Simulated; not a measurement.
# Mg2Ge2Na2, r2SCAN: a self-consistent calculation at fixed positions

Program: an electronic-structure code (development build), plane waves with its own PAW datasets. The cell is a known structure type with other elements put in, at an estimated volume. It was generated, and needn't be a real material.

## Input

Lengths are in Å, energies in eV and positions fractional. Keys for the starting density, mixing and convergence are left out.

```yaml
crystal:
  lattice:
    - [4.268771, 0.0, 0.0]
    - [0.0, 4.268771, 0.0]
    - [0.0, 0.0, 7.617717]
  atoms:
    - { symbol: Mg, position: [0.75, 0.25, 0.0] }
    - { symbol: Mg, position: [0.25, 0.75, 0.0] }
    - { symbol: Ge, position: [0.25, 0.25, 0.223] }
    - { symbol: Ge, position: [0.75, 0.75, 0.777] }
    - { symbol: Na, position: [0.25, 0.25, 0.622] }
    - { symbol: Na, position: [0.75, 0.75, 0.378] }
kpoints:
  mp_grid: { grid: [4, 4, 3], shift: [0.0, 0.0, 0.5] }
magnetization:
  spin_polarized: false
scf:
  occupations: { method: fermi_dirac }
  lower_state_search: "off"
hamiltonian:
  pseudopotentials: { kind: paw }
  xc: r2scan
basis:
  ecutwfc: 500
```

## Result

- Free energy: -15436.9741 eV per cell, -2572.8290 eV per atom (its zero depends on the PAW datasets)
- Energy extrapolated to zero smearing: -15436.9257 eV per cell
- Valence electrons: 66
- k-points at the start of the run: 12
- Spin: not polarised

Electrons near each atom are the smooth valence density's integral over a sphere (radii in Å: Mg 1.40, Ge 1.40, Na 1.40). The spheres may overlap, only waves up to 11 Å⁻¹ are summed, and the values aren't ionic charges.

| Atom | Electrons |
|---|---|
| Mg 1 | 9.00 |
| Mg 2 | 9.00 |
| Ge 3 | 12.87 |
| Ge 4 | 12.87 |
| Na 5 | 8.25 |
| Na 6 | 8.25 |

Long-wave Fourier components of the smooth valence density, as its integral over the cell times exp(-iG·r), in electrons:

| h k l | d, Å | Re | Im |
|---|---|---|---|
| 0 0 1 | 7.618 | 10.9 | 0.00 |
| 0 0 2 | 3.809 | -4.63 | 0.00 |
| 0 1 1 | 3.724 | -11.5 | 0.00 |
| 0 1 -1 | 3.724 | 11.5 | 0.00 |
| 1 0 1 | 3.724 | -11.5 | 0.00 |
| 1 0 -1 | 3.724 | 11.5 | 0.00 |
| 1 1 0 | 3.018 | -18.5 | 0.00 |
| 1 -1 0 | 3.018 | 18.5 | 0.00 |
| 0 1 2 | 2.842 | -19.3 | 0.00 |
| 0 1 -2 | 2.842 | 19.3 | 0.00 |
| 1 0 2 | 2.842 | -19.3 | 0.00 |
| 1 0 -2 | 2.842 | 19.3 | 0.00 |
| 1 1 1 | 2.806 | 19.9 | 0.00 |
| 1 1 -1 | 2.806 | 19.9 | 0.00 |

This state isn't known to be the ground state.
